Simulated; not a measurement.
# KF6CuRb2, revPBE +U: a self-consistent calculation at fixed positions

Program: an electronic-structure code (development build), plane waves with its own PAW datasets. The cell is a known structure type with other elements put in, at an estimated volume. It was generated, and needn't be a real material.

## Input

Lengths are in Å, energies in eV and positions fractional. Keys for the starting density, mixing and convergence are left out.

```yaml
crystal:
  lattice:
    - [0.0, 4.416569, 4.416569]
    - [4.416569, 0.0, 4.416569]
    - [4.416569, 4.416569, 0.0]
  atoms:
    - { symbol: K, position: [0.5, 0.5, 0.5] }
    - { symbol: F, position: [0.776, 0.224, 0.224] }
    - { symbol: F, position: [0.224, 0.776, 0.224] }
    - { symbol: F, position: [0.224, 0.776, 0.776] }
    - { symbol: F, position: [0.776, 0.224, 0.776] }
    - { symbol: F, position: [0.224, 0.224, 0.776] }
    - { symbol: F, position: [0.776, 0.776, 0.224] }
    - { symbol: Cu, position: [0.0, 0.0, 0.0] }
    - { symbol: Rb, position: [0.25, 0.25, 0.25] }
    - { symbol: Rb, position: [0.75, 0.75, 0.75] }
kpoints:
  mp_grid: { grid: [4, 4, 4], shift: [0.0, 0.0, 0.0] }
magnetization:
  spin_polarized: true
scf:
  occupations: { method: fermi_dirac }
hamiltonian:
  pseudopotentials: { kind: paw }
  xc: revpbe
  hubbard:
    projectors: all-electron-ortho-atomic
    sites:
      - { species: Cu, l: d, u_eff: 5.63 }
      - { species: F, l: p, u_eff: 0.0 }
    v: [{ species: [Cu, F], l: [d, p], v: 0.67, r_cut: 2.374 }]
basis:
  ecutwfc: 420
```

## Result

- Free energy: -19578.0896 eV per cell, -1957.8090 eV per atom (its zero depends on the PAW datasets)
- Energy extrapolated to zero smearing: -19578.0895 eV per cell
- Valence electrons: 88
- k-points at the start of the run: 8
- Spin: collinear
- Total spin moment of the cell: about 2.0 μB

Electrons near each atom are the smooth valence density's integral over a sphere (radii in Å: K 1.40, F 0.96, Cu 1.40, Rb 1.40). The spheres may overlap, only waves up to 11 Å⁻¹ are summed, and the values aren't ionic charges. The spin moments are the program's own, from other spheres that don't overlap.

| Atom | Electrons | Spin moment, μB |
|---|---|---|
| K 1 | 8.00 | 0.02 |
| F 2 | 6.68 | 0.15 |
| F 3 | 6.68 | 0.15 |
| F 4 | 6.68 | 0.15 |
| F 5 | 6.68 | 0.15 |
| F 6 | 6.68 | 0.15 |
| F 7 | 6.68 | 0.15 |
| Cu 8 | 18.84 | 1.06 |
| Rb 9 | 7.45 | 0.00 |
| Rb 10 | 7.45 | 0.00 |

Long-wave Fourier components of the smooth valence density, as its integral over the cell times exp(-iG·r), in electrons:

| h k l | d, Å | Re | Im |
|---|---|---|---|
| 0 0 1 | 5.100 | 16.1 | 0.00 |
| 0 1 0 | 5.100 | 16.1 | 0.00 |
| 1 0 0 | 5.100 | 16.1 | 0.00 |
| 1 1 1 | 5.100 | 16.1 | 0.00 |
| 0 1 1 | 4.417 | 24.2 | 0.00 |
| 1 0 1 | 4.417 | 24.2 | 0.00 |
| 1 1 0 | 4.417 | 24.2 | 0.00 |
| 0 1 -1 | 3.123 | 18.4 | 0.00 |
| 1 0 -1 | 3.123 | 18.4 | 0.00 |
| 1 1 2 | 3.123 | 18.4 | 0.00 |
| 1 2 1 | 3.123 | 18.4 | 0.00 |
| 1 -1 0 | 3.123 | 18.4 | 0.00 |
| 2 1 1 | 3.123 | 18.4 | 0.00 |
| 0 1 2 | 2.663 | 7.44 | 0.00 |

This state isn't known to be the ground state.
